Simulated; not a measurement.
# Ni4O6Ag4, a composed functional: a self-consistent calculation at fixed positions

Program: an electronic-structure code (development build), plane waves with its own PAW datasets. The cell is a known structure type with other elements put in, at an estimated volume. It was generated, and needn't be a real material.

## Input

Lengths are in Å, energies in eV and positions fractional. Keys for the starting density, mixing and convergence are left out.

```yaml
crystal:
  lattice:
    - [0.0, 5.873704, 0.0]
    - [5.873704, 0.0, 0.0]
    - [2.936852, 2.936852, -5.332509]
  atoms:
    - { symbol: Ni, position: [0.5, 0.5, 0.0] }
    - { symbol: Ni, position: [0.5, 0.0, 0.5] }
    - { symbol: Ni, position: [0.0, 0.5, 0.0] }
    - { symbol: Ni, position: [0.5, 0.5, 0.5] }
    - { symbol: O, position: [0.394, 0.144, 0.712] }
    - { symbol: O, position: [0.144, 0.394, 0.212] }
    - { symbol: O, position: [0.606, 0.856, 0.288] }
    - { symbol: O, position: [0.856, 0.606, 0.788] }
    - { symbol: Ag, position: [0.0, 0.0, 0.0] }
    - { symbol: Ag, position: [0.0, 0.5, 0.5] }
    - { symbol: Ag, position: [0.5, 0.0, 0.0] }
    - { symbol: Ag, position: [0.0, 0.0, 0.5] }
    - { symbol: O, position: [0.625, 0.375, 0.25] }
    - { symbol: O, position: [0.375, 0.625, 0.75] }
kpoints:
  mp_grid: { grid: [4, 4, 4], shift: [0.0, 0.0, 0.5] }
magnetization:
  spin_polarized: false
scf:
  occupations: { method: fermi_dirac, width: 0.0132 }
  lower_state_search: "off"
hamiltonian:
  pseudopotentials: { kind: paw }
  xc: { exchange: r2scan, correlation: pbesol }
basis:
  ecutwfc: 500
```

## Result

- Free energy: -57262.4705 eV per cell, -4090.1765 eV per atom (its zero depends on the PAW datasets)
- Energy extrapolated to zero smearing: -57262.4705 eV per cell
- Valence electrons: 184
- k-points at the start of the run: 11
- Spin: not polarised

Electrons near each atom are the smooth valence density's integral over a sphere (radii in Å: Ni 1.38, O 0.95, Ag 1.40). The spheres may overlap, only waves up to 11 Å⁻¹ are summed, and the values aren't ionic charges.

| Atom | Electrons |
|---|---|
| Ni 1 | 18.19 |
| Ni 2 | 18.19 |
| Ni 3 | 18.19 |
| Ni 4 | 18.19 |
| O 5 | 5.74 |
| O 6 | 5.74 |
| O 7 | 5.74 |
| O 8 | 5.74 |
| Ag 9 | 18.06 |
| Ag 10 | 18.06 |
| Ag 11 | 18.06 |
| Ag 12 | 18.06 |
| O 13 | 5.66 |
| O 14 | 5.66 |

Long-wave Fourier components of the smooth valence density, as its integral over the cell times exp(-iG·r), in electrons:

| h k l | d, Å | Re | Im |
|---|---|---|---|
| 0 1 0 | 5.145 | -9.13 | 0.00 |
| 0 1 1 | 5.145 | -9.13 | 0.00 |
| 1 0 0 | 5.145 | -9.13 | 0.00 |
| 1 0 1 | 5.145 | 9.13 | 0.00 |
| 1 1 0 | 3.277 | -8.83 | 0.00 |
| 1 1 2 | 3.277 | 8.83 | 0.00 |
| 1 -1 1 | 3.277 | 8.83 | 0.00 |
| 1 -1 -1 | 3.277 | -8.83 | 0.00 |
| 0 1 2 | 3.041 | 0.11 | 0.00 |
| 0 1 -1 | 3.041 | 0.11 | 0.00 |
| 1 0 2 | 3.041 | 0.11 | 0.00 |
| 1 0 -1 | 3.041 | -0.11 | 0.00 |
| 0 2 1 | 2.937 | 26.0 | 0.00 |
| 2 0 1 | 2.937 | -26.0 | 0.00 |

This state isn't known to be the ground state.
